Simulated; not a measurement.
# Eu2Mn2S6, r2SCAN: a self-consistent calculation at fixed positions

Program: an electronic-structure code (development build), plane waves with its own PAW datasets. The cell is a known structure type with other elements put in, at an estimated volume. It was generated, and needn't be a real material.

## Input

Lengths are in Å, energies in eV and positions fractional. Keys for the starting density, mixing and convergence are left out.

```yaml
crystal:
  lattice:
    - [3.95172616, 0.0, 0.0]
    - [1.97586308, -6.0331459, 0.0]
    - [0.0, 0.0, -9.05753738]
  atoms:
    - { symbol: Eu, position: [0.75587, 0.48826, 0.75] }
    - { symbol: Eu, position: [0.24413, 0.51174, 0.25] }
    - { symbol: Mn, position: [0.0, 0.0, 0.0] }
    - { symbol: Mn, position: [0.0, 0.0, 0.5] }
    - { symbol: S, position: [0.35868, 0.28264, 0.94318] }
    - { symbol: S, position: [0.64132, 0.71736, 0.44318] }
    - { symbol: S, position: [0.64132, 0.71736, 0.05682] }
    - { symbol: S, position: [0.35868, 0.28264, 0.55682] }
    - { symbol: S, position: [0.08307, 0.83386, 0.75] }
    - { symbol: S, position: [0.91693, 0.16614, 0.25] }
kpoints:
  mp_grid: { grid: [5, 3, 2], shift: [0.5, 0.5, 0.0] }
magnetization:
  spin_polarized: false
scf:
  occupations: { method: fermi_dirac }
  lower_state_search: standard
hamiltonian:
  pseudopotentials: { kind: paw }
  xc: r2scan
basis:
  ecutwfc: 500
```

## Result

- Free energy: -30797.7718 eV per cell, -3079.7772 eV per atom (its zero depends on the PAW datasets)
- Energy extrapolated to zero smearing: -30797.4996 eV per cell
- Valence electrons: 100
- k-points at the start of the run: 16
- Spin: not polarised

Electrons near each atom are the smooth valence density's integral over a sphere (radii in Å: Eu 1.40, Mn 1.40, S 1.32). The spheres may overlap, only waves up to 11 Å⁻¹ are summed, and the values aren't ionic charges.

| Atom | Electrons |
|---|---|
| Eu 1 | 14.57 |
| Eu 2 | 14.57 |
| Mn 3 | 14.02 |
| Mn 4 | 14.02 |
| S 5 | 5.25 |
| S 6 | 5.25 |
| S 7 | 5.25 |
| S 8 | 5.25 |
| S 9 | 5.30 |
| S 10 | 5.30 |

Long-wave Fourier components of the smooth valence density, as its integral over the cell times exp(-iG·r), in electrons:

| h k l | d, Å | Re | Im |
|---|---|---|---|
| 0 1 0 | 6.033 | -0.48 | 0.00 |
| 0 1 1 | 5.021 | 0.31 | 0.00 |
| 0 1 -1 | 5.021 | -0.31 | 0.00 |
| 0 0 2 | 4.529 | 3.94 | 0.00 |
| 1 0 0 | 3.756 | 21.0 | 0.00 |
| 1 1 0 | 3.756 | 21.0 | 0.00 |
| 0 1 2 | 3.622 | 39.1 | 0.00 |
| 0 1 -2 | 3.622 | 39.1 | 0.00 |
| 1 0 1 | 3.469 | -14.5 | 0.00 |
| 1 0 -1 | 3.469 | 14.5 | 0.00 |
| 1 1 1 | 3.469 | 14.5 | 0.00 |
| 1 1 -1 | 3.469 | -14.5 | 0.00 |
| 0 2 0 | 3.017 | 27.3 | 0.00 |
| 1 0 2 | 2.891 | 10.7 | 0.00 |

This state isn't known to be the ground state.
